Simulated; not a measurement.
# Mg4F12, a composed functional: a self-consistent calculation at fixed positions

Program: an electronic-structure code (development build), plane waves with its own PAW datasets. The cell is a known structure type with other elements put in, at an estimated volume. It was generated, and needn't be a real material.

## Input

Lengths are in Å, energies in eV and positions fractional. Keys for the starting density, mixing and convergence are left out.

```yaml
crystal:
  lattice:
    - [8.207235, 0.0, 0.0]
    - [0.0, 5.6669, 0.0]
    - [0.0, 0.0, 4.205975]
  atoms:
    - { symbol: Mg, position: [0.1582, 0.25, 0.379] }
    - { symbol: Mg, position: [0.3418, 0.75, 0.879] }
    - { symbol: Mg, position: [0.6582, 0.25, 0.121] }
    - { symbol: Mg, position: [0.8418, 0.75, 0.621] }
    - { symbol: F, position: [0.0422, 0.25, 0.101] }
    - { symbol: F, position: [0.4578, 0.75, 0.601] }
    - { symbol: F, position: [0.5422, 0.25, 0.399] }
    - { symbol: F, position: [0.9578, 0.75, 0.899] }
    - { symbol: F, position: [0.1517, 0.5315, 0.3634] }
    - { symbol: F, position: [0.3483, 0.4685, 0.8634] }
    - { symbol: F, position: [0.6517, 0.9685, 0.1366] }
    - { symbol: F, position: [0.8483, 0.0315, 0.6366] }
    - { symbol: F, position: [0.8483, 0.4685, 0.6366] }
    - { symbol: F, position: [0.6517, 0.5315, 0.1366] }
    - { symbol: F, position: [0.3483, 0.0315, 0.8634] }
    - { symbol: F, position: [0.1517, 0.9685, 0.3634] }
kpoints:
  mp_grid: { grid: [3, 3, 4], shift: [0.0, 0.5, 0.5] }
magnetization:
  spin_polarized: false
scf:
  occupations: { method: fermi_dirac }
  lower_state_search: "off"
hamiltonian:
  pseudopotentials: { kind: paw }
  xc: { exchange: b88, correlation: vwn5 }
basis:
  ecutwfc: 420
```

## Result

- Free energy: -17572.5976 eV per cell, -1098.2873 eV per atom (its zero depends on the PAW datasets)
- Energy extrapolated to zero smearing: -17572.3365 eV per cell
- Valence electrons: 124
- k-points at the start of the run: 8
- Spin: not polarised

Electrons near each atom are the smooth valence density's integral over a sphere (radii in Å: Mg 1.40, F 0.96). The spheres may overlap, only waves up to 11 Å⁻¹ are summed, and the values aren't ionic charges.

| Atom | Electrons |
|---|---|
| Mg 1 | 13.51 |
| Mg 2 | 13.51 |
| Mg 3 | 13.51 |
| Mg 4 | 13.51 |
| F 5 | 6.76 |
| F 6 | 6.76 |
| F 7 | 6.76 |
| F 8 | 6.76 |
| F 9 | 6.73 |
| F 10 | 6.73 |
| F 11 | 6.73 |
| F 12 | 6.73 |
| F 13 | 6.73 |
| F 14 | 6.73 |
| F 15 | 6.73 |
| F 16 | 6.73 |

Long-wave Fourier components of the smooth valence density, as its integral over the cell times exp(-iG·r), in electrons:

| h k l | d, Å | Re | Im |
|---|---|---|---|
| 2 0 0 | 4.104 | -7.62 | 0.00 |
| 1 0 1 | 3.743 | -11.7 | 0.00 |
| 1 0 -1 | 3.743 | -11.7 | 0.00 |
| 0 1 1 | 3.377 | -27.4 | 0.00 |
| 0 1 -1 | 3.377 | 27.4 | 0.00 |
| 2 1 0 | 3.324 | -30.1 | 0.00 |
| 2 -1 0 | 3.324 | 30.1 | 0.00 |
| 1 1 1 | 3.123 | 7.99 | 0.00 |
| 1 1 -1 | 3.123 | 7.99 | 0.00 |
| 1 -1 1 | 3.123 | -7.99 | 0.00 |
| 1 -1 -1 | 3.123 | -7.99 | 0.00 |
| 2 0 1 | 2.937 | -55.7 | 0.00 |
| 2 0 -1 | 2.937 | 55.7 | 0.00 |
| 0 2 0 | 2.833 | -9.19 | 0.00 |

This state isn't known to be the ground state.
